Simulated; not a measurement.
# CsTa3O10Ca2, a composed functional: a self-consistent calculation at fixed positions

Program: an electronic-structure code (development build), plane waves with its own PAW datasets. The cell is strained, with displaced atoms. It was generated, and needn't be a real material.

## Input

Lengths are in Å, energies in eV and positions fractional. Keys for the starting density, mixing and convergence are left out.

```yaml
crystal:
  lattice:
    - [3.92968167, 5.403e-05, 0.00037701]
    - [5.403e-05, 3.92982429, -0.00011365]
    - [0.00148757, -0.00044844, 15.50576054]
  atoms:
    - { symbol: Cs, position: [0.49924075, 0.51284314, 0.49516169] }
    - { symbol: Ta, position: [0.99384123, 0.02173612, 0.00865014] }
    - { symbol: Ta, position: [0.99411247, 0.04277227, 0.27833341] }
    - { symbol: Ta, position: [0.99570688, 0.98197732, 0.72169085] }
    - { symbol: O, position: [0.97458862, 0.47854367, 0.25235652] }
    - { symbol: O, position: [0.52197177, 0.00469208, 0.25858322] }
    - { symbol: O, position: [0.00105738, 0.49212982, 0.74878432] }
    - { symbol: O, position: [0.51032752, 0.00912593, 0.74610717] }
    - { symbol: O, position: [0.99950626, 0.00581931, 0.12743085] }
    - { symbol: O, position: [0.9753546, 0.99892122, 0.87500796] }
    - { symbol: O, position: [0.96174042, 0.96892708, 0.38907031] }
    - { symbol: O, position: [0.97787157, 0.99142884, 0.60343941] }
    - { symbol: Ca, position: [0.48267882, 0.50449299, 0.15067568] }
    - { symbol: Ca, position: [0.50969288, 0.47864683, 0.85522656] }
    - { symbol: O, position: [0.9683062, 0.52484226, 0.00625799] }
    - { symbol: O, position: [0.53539009, 0.99175963, 0.0038927] }
kpoints:
  mp_grid: { grid: [5, 5, 2], shift: [0.5, 0.5, 0.0] }
magnetization:
  spin_polarized: false
scf:
  occupations: { method: fermi_dirac }
  lower_state_search: "off"
hamiltonian:
  pseudopotentials: { kind: paw }
  xc: { exchange: r2scan, correlation: pbe }
basis:
  ecutwfc: 500
```

## Result

- Free energy: -44864.5539 eV per cell, -2804.0346 eV per atom (its zero depends on the PAW datasets)
- Energy extrapolated to zero smearing: -44864.5539 eV per cell
- Valence electrons: 128
- k-points at the start of the run: 26
- Spin: not polarised

Electrons near each atom are the smooth valence density's integral over a sphere (radii in Å: Cs 1.40, Ta 1.40, O 0.95, Ca 1.40). The spheres may overlap, only waves up to 11 Å⁻¹ are summed, and the values aren't ionic charges.

| Atom | Electrons |
|---|---|
| Cs 1 | 6.70 |
| Ta 2 | 12.29 |
| Ta 3 | 12.55 |
| Ta 4 | 11.81 |
| O 5 | 5.94 |
| O 6 | 5.87 |
| O 7 | 5.84 |
| O 8 | 5.84 |
| O 9 | 5.85 |
| O 10 | 5.72 |
| O 11 | 5.82 |
| O 12 | 5.72 |
| Ca 13 | 8.32 |
| Ca 14 | 8.30 |
| O 15 | 5.86 |
| O 16 | 5.90 |

Long-wave Fourier components of the smooth valence density, as its integral over the cell times exp(-iG·r), in electrons:

| h k l | d, Å | Re | Im |
|---|---|---|---|
| 0 0 1 | 15.506 | 21.4 | -1.75 |
| 0 0 2 | 7.753 | -16.7 | -0.73 |
| 0 0 3 | 5.169 | 8.61 | -1.85 |
| 0 1 0 | 3.930 | 27.2 | -1.94 |
| 1 0 0 | 3.930 | 27.4 | 7.40 |
| 0 0 4 | 3.876 | 24.5 | -3.05 |
| 0 1 -1 | 3.809 | 2.83 | -1.60 |
| 1 0 1 | 3.809 | 1.61 | 0.79 |
| 0 1 1 | 3.809 | -1.46 | -1.75 |
| 1 0 -1 | 3.809 | 1.01 | 1.72 |
| 1 0 2 | 3.505 | -7.13 | -0.94 |
| 0 1 -2 | 3.505 | -5.61 | 3.95 |
| 0 1 2 | 3.505 | -3.62 | 2.40 |
| 1 0 -2 | 3.505 | -2.64 | 2.24 |

This state isn't known to be the ground state.
